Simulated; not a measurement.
# Hg2As4O8, a composed functional: a self-consistent calculation at fixed positions

Program: an electronic-structure code (development build), plane waves with its own PAW datasets. The cell is a known structure type with other elements put in, then strained and with its atoms displaced. It was generated, and needn't be a real material.

## Input

Lengths are in Å, energies in eV and positions fractional. Keys for the starting density, mixing and convergence are left out.

```yaml
crystal:
  lattice:
    - [0.239754, 4.76817, 4.567608]
    - [4.958798, 0.100211, 4.707151]
    - [4.815868, 4.764783, 0.243142]
  atoms:
    - { symbol: Hg, position: [0.373979, 0.361973, 0.374575] }
    - { symbol: Hg, position: [0.622258, 0.630986, 0.621165] }
    - { symbol: As, position: [0.003595, 0.001998, 0.999886] }
    - { symbol: As, position: [0.495008, 0.00545, 0.002492] }
    - { symbol: As, position: [0.005338, 0.000227, 0.495242] }
    - { symbol: As, position: [0.993658, 0.50491, 0.990125] }
    - { symbol: O, position: [0.243155, 0.228465, 0.212927] }
    - { symbol: O, position: [0.194104, 0.77865, 0.768743] }
    - { symbol: O, position: [0.242537, 0.231471, 0.804258] }
    - { symbol: O, position: [0.783643, 0.187212, 0.761878] }
    - { symbol: O, position: [0.806918, 0.233602, 0.230994] }
    - { symbol: O, position: [0.778426, 0.759189, 0.771564] }
    - { symbol: O, position: [0.234346, 0.809076, 0.232089] }
    - { symbol: O, position: [0.770197, 0.764922, 0.202577] }
kpoints:
  mp_grid: { grid: [4, 4, 4], shift: [0.5, 0.5, 0.0] }
magnetization:
  spin_polarized: false
scf:
  occupations: { method: fermi_dirac }
  lower_state_search: "off"
hamiltonian:
  pseudopotentials: { kind: paw }
  xc: { exchange: r2scan, correlation: pbe }
basis:
  ecutwfc: 500
```

## Result

- Free energy: -51641.6487 eV per cell, -3688.6892 eV per atom (its zero depends on the PAW datasets)
- Energy extrapolated to zero smearing: -51641.6167 eV per cell
- Valence electrons: 148
- k-points at the start of the run: 32
- Spin: not polarised

Electrons near each atom are the smooth valence density's integral over a sphere (radii in Å: Hg 1.40, As 1.40, O 0.95). The spheres may overlap, only waves up to 11 Å⁻¹ are summed, and the values aren't ionic charges.

| Atom | Electrons |
|---|---|
| Hg 1 | 18.36 |
| Hg 2 | 18.41 |
| As 3 | 13.74 |
| As 4 | 13.93 |
| As 5 | 13.88 |
| As 6 | 13.84 |
| O 7 | 5.65 |
| O 8 | 5.63 |
| O 9 | 5.64 |
| O 10 | 5.62 |
| O 11 | 5.64 |
| O 12 | 5.64 |
| O 13 | 5.64 |
| O 14 | 5.62 |

Long-wave Fourier components of the smooth valence density, as its integral over the cell times exp(-iG·r), in electrons:

| h k l | d, Å | Re | Im |
|---|---|---|---|
| 1 1 1 | 5.609 | -8.76 | 0.25 |
| 0 1 0 | 5.452 | 11.0 | -0.64 |
| 1 0 0 | 5.236 | 9.12 | -1.07 |
| 0 0 1 | 5.226 | 9.10 | -0.05 |
| 0 1 1 | 4.754 | -1.44 | -1.83 |
| 1 0 1 | 4.715 | 0.62 | 0.74 |
| 1 1 0 | 4.504 | -1.84 | -1.26 |
| 1 2 1 | 3.412 | -29.5 | 0.14 |
| 1 1 2 | 3.380 | -29.6 | -2.40 |
| 1 -1 0 | 3.316 | 29.3 | -3.32 |
| 2 1 1 | 3.292 | -28.7 | -1.93 |
| 0 1 -1 | 3.223 | 28.2 | 0.50 |
| 1 0 -1 | 3.143 | 27.6 | -1.88 |
| 1 2 2 | 2.941 | 32.5 | 3.52 |

This state isn't known to be the ground state.
